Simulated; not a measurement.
# Y4Cu4S2, a composed functional: a self-consistent calculation at fixed positions

Program: an electronic-structure code (development build), plane waves with its own PAW datasets. The cell is a known structure type with other elements put in, at an estimated volume. It was generated, and needn't be a real material.

## Input

Lengths are in Å, energies in eV and positions fractional. Keys for the starting density, mixing and convergence are left out.

```yaml
crystal:
  lattice:
    - [7.686535, 0.0, 0.0]
    - [0.0, 7.686535, 0.0]
    - [0.0, 0.0, 3.770348]
  atoms:
    - { symbol: "Y", position: [0.17159, 0.67159, 0.5] }
    - { symbol: "Y", position: [0.32841, 0.17159, 0.5] }
    - { symbol: "Y", position: [0.82841, 0.32841, 0.5] }
    - { symbol: "Y", position: [0.67159, 0.82841, 0.5] }
    - { symbol: Cu, position: [0.37839, 0.87839, 0.0] }
    - { symbol: Cu, position: [0.12161, 0.37839, 0.0] }
    - { symbol: Cu, position: [0.62161, 0.12161, 0.0] }
    - { symbol: Cu, position: [0.87839, 0.62161, 0.0] }
    - { symbol: S, position: [0.0, 0.0, 0.0] }
    - { symbol: S, position: [0.5, 0.5, 0.0] }
kpoints:
  mp_grid: { grid: [3, 3, 5], shift: [0.0, 0.0, 0.5] }
magnetization:
  spin_polarized: false
scf:
  occupations: { method: fermi_dirac }
  lower_state_search: "off"
hamiltonian:
  pseudopotentials: { kind: paw }
  xc: { exchange: r2scan, correlation: pbe }
basis:
  ecutwfc: 500
```

## Result

- Free energy: -43775.2475 eV per cell, -4377.5247 eV per atom (its zero depends on the PAW datasets)
- Energy extrapolated to zero smearing: -43775.1650 eV per cell
- Valence electrons: 132
- k-points at the start of the run: 9
- Spin: not polarised

Electrons near each atom are the smooth valence density's integral over a sphere (radii in Å: Y 1.40, Cu 1.40, S 1.32). The spheres may overlap, only waves up to 11 Å⁻¹ are summed, and the values aren't ionic charges.

| Atom | Electrons |
|---|---|
| Y 1 | 8.68 |
| Y 2 | 8.68 |
| Y 3 | 8.68 |
| Y 4 | 8.68 |
| Cu 5 | 18.48 |
| Cu 6 | 18.48 |
| Cu 7 | 18.48 |
| Cu 8 | 18.48 |
| S 9 | 5.17 |
| S 10 | 5.17 |

Long-wave Fourier components of the smooth valence density, as its integral over the cell times exp(-iG·r), in electrons:

| h k l | d, Å | Re | Im |
|---|---|---|---|
| 1 1 0 | 5.435 | -34.4 | 0.00 |
| 1 -1 0 | 5.435 | -34.4 | 0.00 |
| 0 2 0 | 3.843 | -4.24 | 0.00 |
| 2 0 0 | 3.843 | -4.24 | 0.00 |
| 0 0 1 | 3.770 | 44.8 | 0.00 |
| 1 2 0 | 3.438 | 25.4 | 0.00 |
| 1 -2 0 | 3.438 | -25.4 | 0.00 |
| 2 1 0 | 3.438 | -25.4 | 0.00 |
| 2 -1 0 | 3.438 | 25.4 | 0.00 |
| 1 1 1 | 3.098 | -20.3 | 0.00 |
| 1 1 -1 | 3.098 | -20.3 | 0.00 |
| 1 -1 1 | 3.098 | -20.3 | 0.00 |
| 1 -1 -1 | 3.098 | -20.3 | 0.00 |
| 2 2 0 | 2.718 | 10.4 | 0.00 |

This state isn't known to be the ground state.
